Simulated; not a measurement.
# TaI4O2, r2SCAN: a self-consistent calculation at fixed positions

Program: an electronic-structure code (development build), plane waves with its own PAW datasets. The cell is a crystal's, with a point defect. It was generated, and needn't be a real material.

## Input

Lengths are in Å, energies in eV and positions fractional. Keys for the starting density, mixing and convergence are left out.

```yaml
crystal:
  lattice:
    - [-0.058094, 3.894456, -0.009909]
    - [7.708089, -2.062317, 0.016607]
    - [1.971256, -0.011236, -7.13253]
  atoms:
    - { symbol: Ta, position: [0.04404, 0.004876, 0.280979] }
    - { symbol: I, position: [0.132931, 0.248538, 0.930577] }
    - { symbol: I, position: [0.893451, 0.750749, 0.07624] }
    - { symbol: I, position: [0.153409, 0.295206, 0.425002] }
    - { symbol: I, position: [0.861656, 0.689966, 0.595715] }
    - { symbol: O, position: [0.503517, 0.991119, 0.701472] }
    - { symbol: O, position: [0.509876, 0.004163, 0.288018] }
kpoints:
  mp_grid: { grid: [5, 3, 3], shift: [0.5, 0.5, 0.5] }
magnetization:
  spin_polarized: false
scf:
  occupations: { method: gaussian, width: 0.0807 }
  lower_state_search: "off"
hamiltonian:
  pseudopotentials: { kind: paw }
  xc: r2scan
basis:
  ecutwfc: 500
```

## Result

- Free energy: -41190.0082 eV per cell, -5884.2869 eV per atom (its zero depends on the PAW datasets)
- Energy extrapolated to zero smearing: -41189.9807 eV per cell
- Valence electrons: 93
- k-points at the start of the run: 23
- Spin: not polarised

Electrons near each atom are the smooth valence density's integral over a sphere (radii in Å: Ta 1.40, I 1.40, O 0.95). The spheres may overlap, only waves up to 11 Å⁻¹ are summed, and the values aren't ionic charges.

| Atom | Electrons |
|---|---|
| Ta 1 | 11.38 |
| I 2 | 15.04 |
| I 3 | 15.03 |
| I 4 | 15.03 |
| I 5 | 14.98 |
| O 6 | 5.18 |
| O 7 | 5.81 |

Long-wave Fourier components of the smooth valence density, as its integral over the cell times exp(-iG·r), in electrons:

| h k l | d, Å | Re | Im |
|---|---|---|---|
| 0 1 0 | 7.402 | 13.0 | -0.64 |
| 0 0 1 | 7.135 | -3.97 | -9.84 |
| 0 1 1 | 5.991 | 1.35 | -10.4 |
| 0 1 -1 | 4.568 | 4.60 | 10.9 |
| 1 -1 0 | 3.793 | 27.3 | -4.05 |
| 1 0 0 | 3.737 | 29.2 | -3.91 |
| 0 2 1 | 3.712 | -3.02 | -6.73 |
| 0 2 0 | 3.701 | -24.5 | -2.05 |
| 0 1 2 | 3.610 | 19.0 | 0.39 |
| 0 0 2 | 3.568 | 9.60 | 0.31 |
| 1 -1 -1 | 3.440 | 4.01 | 6.36 |
| 1 0 1 | 3.413 | 0.05 | -6.47 |
| 1 -1 1 | 3.265 | 4.60 | -6.78 |
| 1 0 -1 | 3.217 | 7.92 | 6.17 |

This state isn't known to be the ground state.
